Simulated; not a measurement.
# Ba2S6MnW, r2SCAN +U: a self-consistent calculation at fixed positions

Program: an electronic-structure code (development build), plane waves with its own PAW datasets. The cell is a known structure type with other elements put in, then strained and with its atoms displaced. It was generated, and needn't be a real material.

## Input

Lengths are in Å, energies in eV and positions fractional. Keys for the starting density, mixing and convergence are left out.

```yaml
crystal:
  lattice:
    - [0.067479, 4.59389, 4.54625]
    - [4.709317, 0.041475, 4.572253]
    - [4.696275, 4.606851, 0.054517]
  atoms:
    - { symbol: Ba, position: [0.265099, 0.211194, 0.25459] }
    - { symbol: Ba, position: [0.760812, 0.74016, 0.741885] }
    - { symbol: S, position: [0.751424, 0.221106, 0.257887] }
    - { symbol: S, position: [0.244451, 0.756335, 0.235329] }
    - { symbol: S, position: [0.267619, 0.738079, 0.75399] }
    - { symbol: S, position: [0.756985, 0.241886, 0.762972] }
    - { symbol: S, position: [0.240657, 0.220746, 0.76632] }
    - { symbol: S, position: [0.765986, 0.724273, 0.266049] }
    - { symbol: Mn, position: [0.974225, 0.010149, 0.021123], spin: 4.5 }
    - { symbol: W, position: [0.518833, 0.506943, 0.500034], spin: 1.0 }
kpoints:
  mp_grid: { grid: [4, 4, 4], shift: [0.0, 0.0, 0.0] }
magnetization:
  spin_polarized: true
scf:
  occupations: { method: tetrahedron }
hamiltonian:
  pseudopotentials: { kind: paw }
  xc: r2scan
  hubbard:
    projectors: all-electron-ortho-atomic
    sites:
      - { species: Mn, l: d, u_eff: 5.22 }
      - { species: W, l: d, u_eff: 0.56 }
    double_counting: amf
basis:
  ecutwfc: 500
```

## Result

- Free energy: -31678.2596 eV per cell, -3167.8260 eV per atom (its zero depends on the PAW datasets)
- Valence electrons: 85
- k-points at the start of the run: 36
- Spin: collinear
- Total spin moment of the cell: about 1.0 μB

Electrons near each atom are the smooth valence density's integral over a sphere (radii in Å: Ba 1.40, S 1.32, Mn 1.40, W 1.40). The spheres may overlap, only waves up to 11 Å⁻¹ are summed, and the values aren't ionic charges. The spin moments are the program's own, from other spheres that don't overlap.

| Atom | Electrons | Spin moment, μB |
|---|---|---|
| Ba 1 | 7.39 | 0.00 |
| Ba 2 | 7.39 | 0.00 |
| S 3 | 5.67 | -0.01 |
| S 4 | 5.56 | 0.02 |
| S 5 | 5.58 | 0.01 |
| S 6 | 5.68 | 0.01 |
| S 7 | 5.57 | 0.02 |
| S 8 | 5.81 | 0.01 |
| Mn 9 | 15.29 | 0.61 |
| W 10 | 12.73 | 0.09 |

Long-wave Fourier components of the smooth valence density, as its integral over the cell times exp(-iG·r), in electrons:

| h k l | d, Å | Re | Im |
|---|---|---|---|
| 1 1 1 | 5.365 | 4.09 | 1.20 |
| 0 1 0 | 5.302 | 4.25 | -0.20 |
| 0 0 1 | 5.281 | 2.06 | -1.68 |
| 1 0 0 | 5.263 | 2.37 | 3.33 |
| 0 1 1 | 4.668 | 19.3 | -5.04 |
| 1 0 1 | 4.579 | 19.2 | -1.88 |
| 1 1 0 | 4.531 | 19.2 | -2.01 |
| 1 1 2 | 3.288 | 20.3 | -2.78 |
| 1 2 1 | 3.280 | 20.3 | -3.24 |
| 1 -1 0 | 3.250 | 19.8 | 0.14 |
| 2 1 1 | 3.231 | 19.9 | -1.22 |
| 1 0 -1 | 3.224 | 19.7 | 1.09 |
| 0 1 -1 | 3.211 | 20.2 | 0.78 |
| 1 2 2 | 2.827 | 4.07 | -0.67 |

A later search on this cell and these settings reached a state 3.1 meV per atom lower, so the state above isn't the ground state.
